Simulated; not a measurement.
# NaVO3, a composed functional: a self-consistent calculation at fixed positions

Program: an electronic-structure code (development build), plane waves with its own PAW datasets. The cell is a known structure type with other elements put in, at an estimated volume. It was generated, and needn't be a real material.

## Input

Lengths are in Å, energies in eV and positions fractional. Keys for the starting density, mixing and convergence are left out.

```yaml
crystal:
  lattice:
    - [3.785172, 0.0, 0.0]
    - [0.0, 3.785172, 0.0]
    - [0.0, 0.0, 3.785172]
  atoms:
    - { symbol: Na, position: [0.0, 0.0, 0.0], spin: 0.0 }
    - { symbol: V, position: [0.5, 0.5, 0.5], spin: 2.0 }
    - { symbol: O, position: [0.5, 0.5, 0.0], spin: 0.0 }
    - { symbol: O, position: [0.0, 0.5, 0.5], spin: 0.0 }
    - { symbol: O, position: [0.5, 0.0, 0.5], spin: 0.0 }
kpoints:
  mp_grid: { grid: [3, 3, 3], shift: [0, 0, 0] }
magnetization:
  spin_polarized: true
scf:
  occupations: { method: fermi_dirac }
hamiltonian:
  pseudopotentials: { kind: paw }
  xc: { preset: r2scan0, exx: 0.142 }
basis:
  ecutwfc: 500
```

## Result

The hybrid ran on the mesh above. Its free energy and density were then corrected to a 5×5×5 mesh, by adding the change that an r2SCAN run showed between the two meshes.

- Free energy: -6112.7865 eV per cell, -1222.5573 eV per atom (its zero depends on the PAW datasets)
- Valence electrons: 40
- k-points at the start of the run: 4
- Spin: collinear, with every site's spin moment under 0.01 μB

Electrons near each atom are the smooth valence density's integral over a sphere (radii in Å: Na 1.40, V 1.40, O 0.95). The spheres may overlap, only waves up to 11 Å⁻¹ are summed, and the values aren't ionic charges.

| Atom | Electrons |
|---|---|
| Na 1 | 8.25 |
| V 2 | 13.51 |
| O 3 | 5.73 |
| O 4 | 5.73 |
| O 5 | 5.73 |

Long-wave Fourier components of the smooth valence density, as the integral over the cell of the density times exp(-iG·r), in electrons:

| h k l | d, Å | Re | Im |
|---|---|---|---|
| 0 0 1 | 3.785 | -7.06 | 0.00 |
| 0 1 0 | 3.785 | -7.06 | 0.00 |
| 1 0 0 | 3.785 | -7.06 | 0.00 |
| 0 1 1 | 2.676 | 9.50 | 0.00 |
| 0 1 -1 | 2.676 | 9.50 | 0.00 |
| 1 0 1 | 2.676 | 9.50 | 0.00 |
| 1 0 -1 | 2.676 | 9.50 | 0.00 |
| 1 1 0 | 2.676 | 9.50 | 0.00 |
| 1 -1 0 | 2.676 | 9.50 | 0.00 |
| 1 1 1 | 2.185 | 9.74 | 0.00 |
| 1 1 -1 | 2.185 | 9.74 | 0.00 |
| 1 -1 1 | 2.185 | 9.74 | 0.00 |
| 1 -1 -1 | 2.185 | 9.74 | 0.00 |
| 0 0 2 | 1.893 | 18.7 | 0.00 |

This state isn't known to be the ground state. A hybrid can settle in a wrong state on a partly filled d or f shell, so these values are doubtful.
